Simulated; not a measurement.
# Ga5Zr5TlCl, a composed functional: a self-consistent calculation at fixed positions

Program: an electronic-structure code (development build), plane waves with its own PAW datasets. The cell is a stack of two films. It was generated, and needn't be a real material.

## Input

Lengths are in Å, energies in eV and positions fractional. Keys for the starting density, mixing and convergence are left out.

```yaml
crystal:
  lattice:
    - [3.749966, -0.0023, 0.000544]
    - [0.908284, -3.5063, -0.000735]
    - [0.002563, 0.004369, 17.680712]
  atoms:
    - { symbol: Ga, position: [0.763159, 0.103609, 0.109134] }
    - { symbol: Ga, position: [0.089869, 0.426051, 0.253542] }
    - { symbol: Ga, position: [0.422309, 0.760985, 0.400664] }
    - { symbol: Ga, position: [0.751962, 0.099613, 0.539063] }
    - { symbol: Ga, position: [0.086819, 0.4314, 0.685312] }
    - { symbol: Zr, position: [0.09444, 0.423207, 0.035505] }
    - { symbol: Zr, position: [0.431068, 0.752402, 0.182661] }
    - { symbol: Zr, position: [0.77754, 0.083228, 0.325844] }
    - { symbol: Zr, position: [0.086971, 0.431375, 0.472647] }
    - { symbol: Zr, position: [0.421005, 0.783503, 0.617028] }
    - { symbol: Tl, position: [0.724882, 0.713231, 0.792109] }
    - { symbol: Cl, position: [0.21883, 0.214041, 0.917544] }
kpoints:
  mp_grid: { grid: [5, 5, 1], shift: [0.5, 0.5, 0.0] }
magnetization:
  spin_polarized: false
scf:
  occupations: { method: fermi_dirac, width: 0.0488 }
  lower_state_search: "off"
hamiltonian:
  pseudopotentials: { kind: paw }
  xc:
    exchange: { pbe: { weight: 1.0, kappa: 1.136, mu: 0.1138 } }
    correlation: pbe
basis:
  ecutwfc: 420
```

## Result

- Free energy: -51565.5481 eV per cell, -4297.1290 eV per atom (its zero depends on the PAW datasets)
- Energy extrapolated to zero smearing: -51565.5223 eV per cell
- Valence electrons: 145
- k-points at the start of the run: 13
- Spin: not polarised

Electrons near each atom are the smooth valence density's integral over a sphere (radii in Å: Ga 1.40, Zr 1.40, Tl 1.40, Cl 1.28). The spheres may overlap, only waves up to 11 Å⁻¹ are summed, and the values aren't ionic charges.

| Atom | Electrons |
|---|---|
| Ga 1 | 12.78 |
| Ga 2 | 12.80 |
| Ga 3 | 12.71 |
| Ga 4 | 12.81 |
| Ga 5 | 12.45 |
| Zr 6 | 10.28 |
| Zr 7 | 10.38 |
| Zr 8 | 10.37 |
| Zr 9 | 10.46 |
| Zr 10 | 10.37 |
| Tl 11 | 11.32 |
| Cl 12 | 6.31 |

Long-wave Fourier components of the smooth valence density, as its integral over the cell times exp(-iG·r), in electrons:

| h k l | d, Å | Re | Im |
|---|---|---|---|
| 0 0 1 | 17.681 | -18.4 | -15.7 |
| 0 0 2 | 8.840 | -2.95 | -14.3 |
| 0 0 3 | 5.894 | -1.32 | -6.45 |
| 0 0 4 | 4.420 | -0.65 | -3.16 |
| 1 0 0 | 3.630 | 9.11 | 1.49 |
| 1 0 1 | 3.556 | 4.77 | 1.76 |
| 1 0 -1 | 3.555 | 6.43 | -1.17 |
| 0 0 5 | 3.536 | -3.11 | -4.64 |
| 0 1 0 | 3.506 | -6.91 | -2.61 |
| 0 1 -1 | 3.439 | 3.60 | -1.56 |
| 0 1 1 | 3.438 | -6.78 | -13.7 |
| 1 0 2 | 3.358 | 1.68 | -3.45 |
| 1 0 -2 | 3.357 | -4.98 | 3.62 |
| 0 1 -2 | 3.259 | 17.9 | -10.4 |

This state isn't known to be the ground state.
